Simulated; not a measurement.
# N5La5, PBE: a self-consistent calculation at fixed positions

Program: an electronic-structure code (development build), plane waves with its own PAW datasets. The cell is a slab in vacuum. It was generated, and needn't be a real material.

## Input

Lengths are in Å, energies in eV and positions fractional. Keys for the starting density, mixing and convergence are left out.

```yaml
crystal:
  lattice:
    - [3.745165, 0.0, 0.0]
    - [-1.819414, 3.24687, 0.0]
    - [0.0, 0.0, 27.075297]
  atoms:
    - { symbol: "N", position: [0.274438, 0.7936, 0.086488] }
    - { symbol: "N", position: [0.926135, 0.147785, 0.191964] }
    - { symbol: "N", position: [0.550663, 0.36461, 0.306325] }
    - { symbol: "N", position: [0.196253, 0.698339, 0.412542] }
    - { symbol: "N", position: [0.854741, 0.034011, 0.543031] }
    - { symbol: La, position: [0.986149, 0.085552, 0.029018] }
    - { symbol: La, position: [0.731878, 0.505998, 0.137077] }
    - { symbol: La, position: [0.263137, 0.720828, 0.248543] }
    - { symbol: La, position: [0.828709, 0.961768, 0.370606] }
    - { symbol: La, position: [0.508086, 0.379711, 0.469521] }
kpoints:
  mp_grid: { grid: [6, 6, 1], shift: [0.0, 0.0, 0.0] }
magnetization:
  spin_polarized: false
scf:
  occupations: { method: methfessel_paxton, width: 0.1444 }
  lower_state_search: "off"
hamiltonian:
  pseudopotentials: { kind: paw }
  xc: pbe
basis:
  ecutwfc: 420
```

## Result

- Free energy: -33175.1670 eV per cell, -3317.5167 eV per atom (its zero depends on the PAW datasets)
- Energy extrapolated to zero smearing: -33175.1648 eV per cell
- Valence electrons: 80
- k-points at the start of the run: 20
- Spin: not polarised

Electrons near each atom are the smooth valence density's integral over a sphere (radii in Å: N 1.02, La 1.40). The spheres may overlap, only waves up to 11 Å⁻¹ are summed, and the values aren't ionic charges.

| Atom | Electrons |
|---|---|
| N 1 | 4.78 |
| N 2 | 4.78 |
| N 3 | 4.65 |
| N 4 | 4.87 |
| N 5 | 4.22 |
| La 6 | 8.28 |
| La 7 | 8.46 |
| La 8 | 8.28 |
| La 9 | 8.40 |
| La 10 | 8.22 |

Long-wave Fourier components of the smooth valence density, as its integral over the cell times exp(-iG·r), in electrons:

| h k l | d, Å | Re | Im |
|---|---|---|---|
| 0 0 1 | 27.075 | -5.06 | -44.1 |
| 0 0 2 | 13.538 | 7.98 | -2.64 |
| 0 0 3 | 9.025 | -4.17 | -13.5 |
| 0 0 4 | 6.769 | 2.23 | -2.16 |
| 0 0 5 | 5.415 | 1.35 | -4.11 |
| 0 0 6 | 4.513 | -0.96 | -5.08 |
| 0 0 7 | 3.868 | 2.24 | 1.38 |
| 0 0 8 | 3.384 | 2.38 | -4.84 |
| 1 0 0 | 3.267 | 3.86 | 3.14 |
| 0 1 0 | 3.247 | 2.60 | 1.01 |
| 1 0 1 | 3.244 | 5.90 | -2.68 |
| 1 0 -1 | 3.244 | 5.58 | -1.96 |
| 0 1 1 | 3.224 | 3.92 | 3.07 |
| 0 1 -1 | 3.224 | -1.75 | -1.38 |

This state isn't known to be the ground state.
